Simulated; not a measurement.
# Si2Ir2Gd, PBE: a self-consistent calculation at fixed positions

Program: an electronic-structure code (development build), plane waves with its own PAW datasets. The cell is a known structure type with other elements put in, at an estimated volume. It was generated, and needn't be a real material.

## Input

Lengths are in Å, energies in eV and positions fractional. Keys for the starting density, mixing and convergence are left out.

```yaml
crystal:
  lattice:
    - [0.0, 4.12371673, 0.0]
    - [4.12371673, 0.0, 0.0]
    - [2.06185836, 2.06185836, -5.07298833]
  atoms:
    - { symbol: Si, position: [0.372, 0.372, 0.256] }
    - { symbol: Si, position: [0.628, 0.628, 0.744] }
    - { symbol: Ir, position: [0.75, 0.25, 0.5] }
    - { symbol: Ir, position: [0.25, 0.75, 0.5] }
    - { symbol: Gd, position: [0.0, 0.0, 0.0] }
kpoints:
  mp_grid: { grid: [5, 5, 4], shift: [0.0, 0.0, 0.0] }
magnetization:
  spin_polarized: true
scf:
  occupations: { method: tetrahedron }
hamiltonian:
  pseudopotentials: { kind: paw }
  xc: pbe
basis:
  ecutwfc: 420
```

## Result

- Free energy: -34479.7433 eV per cell, -6895.9487 eV per atom (its zero depends on the PAW datasets)
- Valence electrons: 60
- k-points at the start of the run: 33
- Spin: collinear
- Total spin moment of the cell: about 7.0 μB

Electrons near each atom are the smooth valence density's integral over a sphere (radii in Å: Si 1.40, Ir 1.40, Gd 1.40). The spheres may overlap, only waves up to 11 Å⁻¹ are summed, and the values aren't ionic charges. The spin moments are the program's own, from other spheres that don't overlap.

| Atom | Electrons | Spin moment, μB |
|---|---|---|
| Si 1 | 3.95 | -0.01 |
| Si 2 | 3.95 | -0.01 |
| Ir 3 | 16.23 | 0.01 |
| Ir 4 | 16.23 | 0.01 |
| Gd 5 | 15.68 | 6.94 |

Long-wave Fourier components of the smooth valence density, as its integral over the cell times exp(-iG·r), in electrons:

| h k l | d, Å | Re | Im |
|---|---|---|---|
| 0 0 1 | 5.073 | -13.7 | 0.00 |
| 0 1 1 | 3.820 | 9.91 | 0.00 |
| 1 0 1 | 3.820 | 9.91 | 0.00 |
| 0 1 0 | 3.820 | 9.91 | 0.00 |
| 1 0 0 | 3.820 | 9.91 | 0.00 |
| 1 1 1 | 2.916 | -7.32 | 0.00 |
| 1 -1 0 | 2.916 | -7.32 | 0.00 |
| 0 1 2 | 2.615 | 10.1 | 0.00 |
| 0 1 -1 | 2.615 | 10.1 | 0.00 |
| 1 0 2 | 2.615 | 10.1 | 0.00 |
| 1 0 -1 | 2.615 | 10.1 | 0.00 |
| 0 0 2 | 2.537 | 23.9 | 0.00 |
| 1 1 0 | 2.528 | 25.1 | 0.00 |
| 1 1 2 | 2.528 | 25.1 | 0.00 |

This state isn't known to be the ground state.
